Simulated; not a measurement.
# O8Sr4Y2, r2SCAN: a self-consistent calculation at fixed positions

Program: an electronic-structure code (development build), plane waves with its own PAW datasets. The cell is a known structure type with other elements put in, at an estimated volume. It was generated, and needn't be a real material.

## Input

Lengths are in Å, energies in eV and positions fractional. Keys for the starting density, mixing and convergence are left out.

```yaml
crystal:
  lattice:
    - [6.08392, 0.0, 0.0]
    - [0.0, 10.213844, 0.0]
    - [0.0, 0.0, 3.566241]
  atoms:
    - { symbol: O, position: [0.355, 0.3089, 0.0] }
    - { symbol: O, position: [0.645, 0.6911, 0.0] }
    - { symbol: O, position: [0.855, 0.1911, 0.0] }
    - { symbol: O, position: [0.145, 0.8089, 0.0] }
    - { symbol: Sr, position: [0.0643, 0.32083, 0.5] }
    - { symbol: Sr, position: [0.9357, 0.67917, 0.5] }
    - { symbol: Sr, position: [0.5643, 0.17917, 0.5] }
    - { symbol: Sr, position: [0.4357, 0.82083, 0.5] }
    - { symbol: "Y", position: [0.0, 0.0, 0.0] }
    - { symbol: "Y", position: [0.5, 0.5, 0.0] }
    - { symbol: O, position: [0.2291, 0.0469, 0.5] }
    - { symbol: O, position: [0.7709, 0.9531, 0.5] }
    - { symbol: O, position: [0.7291, 0.4531, 0.5] }
    - { symbol: O, position: [0.2709, 0.5469, 0.5] }
kpoints:
  mp_grid: { grid: [3, 2, 5], shift: [0.5, 0.0, 0.0] }
magnetization:
  spin_polarized: false
scf:
  occupations: { method: methfessel_paxton, width: 0.1282 }
  lower_state_search: "off"
hamiltonian:
  pseudopotentials: { kind: paw }
  xc: r2scan
basis:
  ecutwfc: 500
```

## Result

- Free energy: -26509.1696 eV per cell, -1893.5121 eV per atom (its zero depends on the PAW datasets)
- Energy extrapolated to zero smearing: -26509.1625 eV per cell
- Valence electrons: 110
- k-points at the start of the run: 12
- Spin: not polarised

Electrons near each atom are the smooth valence density's integral over a sphere (radii in Å: O 0.95, Sr 1.40, Y 1.40). The spheres may overlap, only waves up to 11 Å⁻¹ are summed, and the values aren't ionic charges.

| Atom | Electrons |
|---|---|
| O 1 | 5.67 |
| O 2 | 5.67 |
| O 3 | 5.67 |
| O 4 | 5.67 |
| Sr 5 | 8.13 |
| Sr 6 | 8.13 |
| Sr 7 | 8.13 |
| Sr 8 | 8.13 |
| Y 9 | 9.12 |
| Y 10 | 9.12 |
| O 11 | 5.64 |
| O 12 | 5.64 |
| O 13 | 5.64 |
| O 14 | 5.64 |

Long-wave Fourier components of the smooth valence density, as its integral over the cell times exp(-iG·r), in electrons:

| h k l | d, Å | Re | Im |
|---|---|---|---|
| 1 1 0 | 5.227 | 12.6 | 0.00 |
| 1 -1 0 | 5.227 | 12.6 | 0.00 |
| 0 2 0 | 5.107 | -0.16 | 0.00 |
| 1 2 0 | 3.912 | 7.08 | 0.00 |
| 1 -2 0 | 3.912 | -7.08 | 0.00 |
| 0 0 1 | 3.566 | -10.1 | 0.00 |
| 2 0 0 | 3.042 | 1.26 | 0.00 |
| 1 3 0 | 2.971 | 18.5 | 0.00 |
| 1 -3 0 | 2.971 | 18.5 | 0.00 |
| 1 1 1 | 2.946 | 19.5 | 0.00 |
| 1 1 -1 | 2.946 | 19.5 | 0.00 |
| 1 -1 1 | 2.946 | 19.5 | 0.00 |
| 1 -1 -1 | 2.946 | 19.5 | 0.00 |
| 0 2 1 | 2.924 | -6.69 | 0.00 |

This state isn't known to be the ground state.
